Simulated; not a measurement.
# Bi2Gd2P2, PBE: a self-consistent calculation at fixed positions

Program: an electronic-structure code (development build), plane waves with its own PAW datasets. The cell is a known structure type with other elements put in, then strained and with its atoms displaced. It was generated, and needn't be a real material.

## Input

Lengths are in Å, energies in eV and positions fractional. Keys for the starting density, mixing and convergence are left out.

```yaml
crystal:
  lattice:
    - [4.043381, -0.000835, 0.00493]
    - [-0.000835, 4.016117, 0.00492]
    - [0.01043, 0.010411, 8.508661]
  atoms:
    - { symbol: Bi, position: [0.017767, 0.968972, 0.024658] }
    - { symbol: Bi, position: [0.526238, 0.566458, 0.978527] }
    - { symbol: Gd, position: [0.031391, 0.543777, 0.275776] }
    - { symbol: Gd, position: [0.532793, 0.001655, 0.72562] }
    - { symbol: P, position: [0.019054, 0.469608, 0.651571] }
    - { symbol: P, position: [0.578898, 0.932133, 0.409622] }
kpoints:
  mp_grid: { grid: [5, 5, 2], shift: [0.0, 0.0, 0.0] }
magnetization:
  spin_polarized: false
scf:
  occupations: { method: methfessel_paxton, width: 0.0201 }
  lower_state_search: "off"
hamiltonian:
  pseudopotentials: { kind: paw }
  xc: pbe
basis:
  ecutwfc: 420
```

## Result

- Free energy: -44954.3257 eV per cell, -7492.3876 eV per atom (its zero depends on the PAW datasets)
- Energy extrapolated to zero smearing: -44954.3258 eV per cell
- Valence electrons: 76
- k-points at the start of the run: 26
- Spin: not polarised

Electrons near each atom are the smooth valence density's integral over a sphere (radii in Å: Bi 1.40, Gd 1.40, P 1.39). The spheres may overlap, only waves up to 11 Å⁻¹ are summed, and the values aren't ionic charges.

| Atom | Electrons |
|---|---|
| Bi 1 | 13.31 |
| Bi 2 | 13.29 |
| Gd 3 | 15.99 |
| Gd 4 | 16.04 |
| P 5 | 4.29 |
| P 6 | 4.35 |

Long-wave Fourier components of the smooth valence density, as its integral over the cell times exp(-iG·r), in electrons:

| h k l | d, Å | Re | Im |
|---|---|---|---|
| 0 0 1 | 8.509 | 15.5 | 1.00 |
| 0 0 2 | 4.254 | -4.90 | -0.32 |
| 1 0 0 | 4.043 | 0.40 | 1.73 |
| 0 1 0 | 4.016 | 1.04 | 10.2 |
| 1 0 1 | 3.655 | -3.88 | -23.4 |
| 1 0 -1 | 3.648 | 4.67 | 22.7 |
| 0 1 1 | 3.635 | 4.27 | 22.2 |
| 0 1 -1 | 3.628 | -4.09 | -13.2 |
| 1 0 2 | 2.934 | -1.52 | -0.48 |
| 1 0 -2 | 2.927 | -0.91 | 1.79 |
| 0 1 2 | 2.924 | -1.10 | -5.19 |
| 0 1 -2 | 2.917 | 3.45 | 9.54 |
| 1 -1 0 | 2.850 | -7.84 | 2.51 |
| 1 1 0 | 2.849 | -8.12 | 3.22 |

This state isn't known to be the ground state.
